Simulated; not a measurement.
# BiCm, a composed functional: a self-consistent calculation at fixed positions

Program: an electronic-structure code (development build), plane waves with its own PAW datasets. The cell matches entry 1527406 of the Crystallography Open Database, at 0.970 times its volume per atom.

## Input

Lengths are in Å, energies in eV and positions fractional. Keys for the starting density, mixing and convergence are left out.

```yaml
crystal:
  lattice:
    - [0.0, 3.132303, 3.132303]
    - [3.132303, 0.0, 3.132303]
    - [3.132303, 3.132303, 0.0]
  atoms:
    - { symbol: Bi, position: [0.0, 0.0, 0.0] }
    - { symbol: Cm, position: [0.5, 0.5, 0.5] }
kpoints:
  mp_grid: { grid: [5, 5, 5], shift: [0.0, 0.0, 0.0] }
magnetization:
  spin_polarized: false
scf:
  occupations: { method: gaussian, width: 0.0937 }
  lower_state_search: "off"
hamiltonian:
  pseudopotentials: { kind: paw }
  xc: { exchange: { slater: 0.78, rpbe: 0.22 }, correlation: pbe }
basis:
  ecutwfc: 420
```

## Result

- Free energy: -27865.9084 eV per cell, -13932.9542 eV per atom (its zero depends on the PAW datasets)
- Energy extrapolated to zero smearing: -27865.8238 eV per cell
- Valence electrons: 33
- k-points at the start of the run: 10
- Spin: not polarised

Electrons near each atom are the smooth valence density's integral over a sphere (radii in Å: Bi 1.40, Cm 1.40). The spheres may overlap, only waves up to 11 Å⁻¹ are summed, and the values aren't ionic charges.

| Atom | Electrons |
|---|---|
| Bi 1 | 13.03 |
| Cm 2 | 15.45 |

Long-wave Fourier components of the smooth valence density, as its integral over the cell times exp(-iG·r), in electrons:

| h k l | d, Å | Re | Im |
|---|---|---|---|
| 0 0 1 | 3.617 | -1.88 | 0.00 |
| 0 1 0 | 3.617 | -1.88 | 0.00 |
| 1 0 0 | 3.617 | -1.88 | 0.00 |
| 1 1 1 | 3.617 | -1.88 | 0.00 |
| 0 1 1 | 3.132 | 18.2 | 0.00 |
| 1 0 1 | 3.132 | 18.2 | 0.00 |
| 1 1 0 | 3.132 | 18.2 | 0.00 |
| 1 2 1 | 2.215 | 11.7 | 0.00 |
| 2 1 1 | 2.215 | 11.7 | 0.00 |
| 0 1 -1 | 2.215 | 11.7 | 0.00 |
| 1 0 -1 | 2.215 | 11.7 | 0.00 |
| 1 1 2 | 2.215 | 11.7 | 0.00 |
| 1 -1 0 | 2.215 | 11.7 | 0.00 |
| 0 1 2 | 1.889 | -1.11 | 0.00 |

This state isn't known to be the ground state.
